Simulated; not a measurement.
# Ga3Nb, r2SCAN: a self-consistent calculation at fixed positions

Program: an electronic-structure code (development build), plane waves with its own PAW datasets. The cell is a crystal's, with a point defect. It was generated, and needn't be a real material.

## Input

Lengths are in Å, energies in eV and positions fractional. Keys for the starting density, mixing and convergence are left out.

```yaml
crystal:
  lattice:
    - [-0.068394, 3.751191, -0.014804]
    - [3.76219, -0.068394, -0.04199]
    - [1.895081, 1.858386, -4.465532]
  atoms:
    - { symbol: Ga, position: [0.488309, 0.5179, 0.987214] }
    - { symbol: Nb, position: [0.741039, 0.186851, 0.494692] }
    - { symbol: Ga, position: [0.182094, 0.761231, 0.506897] }
    - { symbol: Ga, position: [0.969311, 0.979789, 0.047062] }
kpoints:
  mp_grid: { grid: [5, 5, 4], shift: [0.0, 0.5, 0.0] }
magnetization:
  spin_polarized: false
scf:
  occupations: { method: cold, width: 0.244 }
  lower_state_search: "off"
hamiltonian:
  pseudopotentials: { kind: paw }
  xc: r2scan
basis:
  ecutwfc: 500
```

## Result

- Free energy: -15934.8737 eV per cell, -3983.7184 eV per atom (its zero depends on the PAW datasets)
- Energy extrapolated to zero smearing: -15934.8759 eV per cell
- Valence electrons: 52
- k-points at the start of the run: 51
- Spin: not polarised

Electrons near each atom are the smooth valence density's integral over a sphere (radii in Å: Ga 1.40, Nb 1.40). The spheres may overlap, only waves up to 11 Å⁻¹ are summed, and the values aren't ionic charges.

| Atom | Electrons |
|---|---|
| Ga 1 | 12.27 |
| Nb 2 | 11.53 |
| Ga 3 | 12.46 |
| Ga 4 | 12.30 |

Long-wave Fourier components of the smooth valence density, as the integral over the cell of the density times exp(-iG·r), in electrons:

| h k l | d, Å | Re | Im |
|---|---|---|---|
| 0 0 1 | 4.436 | 0.84 | -2.14 |
| 0 1 1 | 3.490 | -4.65 | -3.86 |
| 1 0 1 | 3.464 | -2.89 | -1.31 |
| 1 0 0 | 3.443 | 3.47 | 0.12 |
| 0 1 0 | 3.434 | 3.75 | 4.84 |
| 1 -1 0 | 2.705 | 3.82 | 0.12 |
| 1 1 1 | 2.608 | 3.76 | -4.73 |
| 0 1 2 | 2.350 | 2.58 | -0.45 |
| 1 0 2 | 2.332 | 1.62 | -7.46 |
| 1 -1 -1 | 2.320 | 26.0 | 5.79 |
| 1 0 -1 | 2.313 | -4.33 | 5.91 |
| 0 1 -1 | 2.300 | -2.40 | 1.27 |
| 1 -1 1 | 2.299 | 26.2 | 2.24 |
| 1 1 2 | 2.269 | 26.2 | 3.17 |

This state isn't known to be the ground state.
